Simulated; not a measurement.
# Li2W4, PBE with spin-orbit coupling: a self-consistent calculation at fixed positions

Program: an electronic-structure code (development build), plane waves with its own PAW datasets. The cell is a known structure type with other elements put in, at an estimated volume. It was generated, and needn't be a real material.

## Input

Lengths are in Å, energies in eV and positions fractional. Keys for the starting density, mixing and convergence are left out.

```yaml
crystal:
  lattice:
    - [0.0, 3.588567, 3.588567]
    - [3.588567, 0.0, 3.588567]
    - [3.588567, 3.588567, 0.0]
  atoms:
    - { symbol: Li, position: [0.0, 0.0, 0.0] }
    - { symbol: Li, position: [0.25, 0.25, 0.25] }
    - { symbol: W, position: [0.625, 0.625, 0.625], spin: 1, spin_axis: [0.70711, 0.70711, 0.0] }
    - { symbol: W, position: [0.125, 0.625, 0.625], spin: 1, spin_axis: [0.70711, 0.70711, 0.0] }
    - { symbol: W, position: [0.625, 0.625, 0.125], spin: 1, spin_axis: [0.70711, 0.70711, 0.0] }
    - { symbol: W, position: [0.625, 0.125, 0.625], spin: 1, spin_axis: [0.70711, 0.70711, 0.0] }
kpoints:
  mp_grid: { grid: [4, 4, 4], shift: [0.0, 0.0, 0.0] }
magnetization:
  noncollinear: true
  spin_orbit: true
scf:
  occupations: { method: fermi_dirac }
hamiltonian:
  pseudopotentials: { kind: paw_fr }
  xc: pbe
basis:
  ecutwfc: 420
```

## Result

- Free energy: -42041.5191 eV per cell, -7006.9198 eV per atom (its zero depends on the PAW datasets)
- Energy extrapolated to zero smearing: -42041.4755 eV per cell
- Valence electrons: 62
- k-points at the start of the run: 18
- Spin: spinor wavefunctions, with every site's spin moment under 0.01 μB

Electrons near each atom are the smooth valence density's integral over a sphere (radii in Å: Li 1.40, W 1.40). The spheres may overlap, only waves up to 11 Å⁻¹ are summed, and the values aren't ionic charges.

| Atom | Electrons |
|---|---|
| Li 1 | 3.01 |
| Li 2 | 3.01 |
| W 3 | 13.04 |
| W 4 | 13.04 |
| W 5 | 13.04 |
| W 6 | 13.04 |

Long-wave Fourier components of the smooth valence density, as its integral over the cell times exp(-iG·r), in electrons:

| h k l | d, Å | Re | Im |
|---|---|---|---|
| 0 0 1 | 4.144 | -11.6 | 11.6 |
| 0 1 0 | 4.144 | -11.6 | 11.6 |
| 1 0 0 | 4.144 | -11.6 | 11.6 |
| 1 1 1 | 4.144 | -11.6 | -11.6 |
| 1 1 2 | 2.538 | 3.66 | 0.00 |
| 1 2 1 | 2.538 | 3.66 | 0.00 |
| 1 -1 0 | 2.538 | 3.66 | 0.00 |
| 2 1 1 | 2.538 | 3.66 | 0.00 |
| 0 1 -1 | 2.538 | 3.66 | 0.00 |
| 1 0 -1 | 2.538 | 3.66 | 0.00 |
| 0 1 2 | 2.164 | 7.89 | 7.89 |
| 0 2 1 | 2.164 | 7.89 | 7.89 |
| 1 0 2 | 2.164 | 7.89 | 7.89 |
| 1 1 -1 | 2.164 | 7.89 | -7.89 |

This state isn't known to be the ground state.
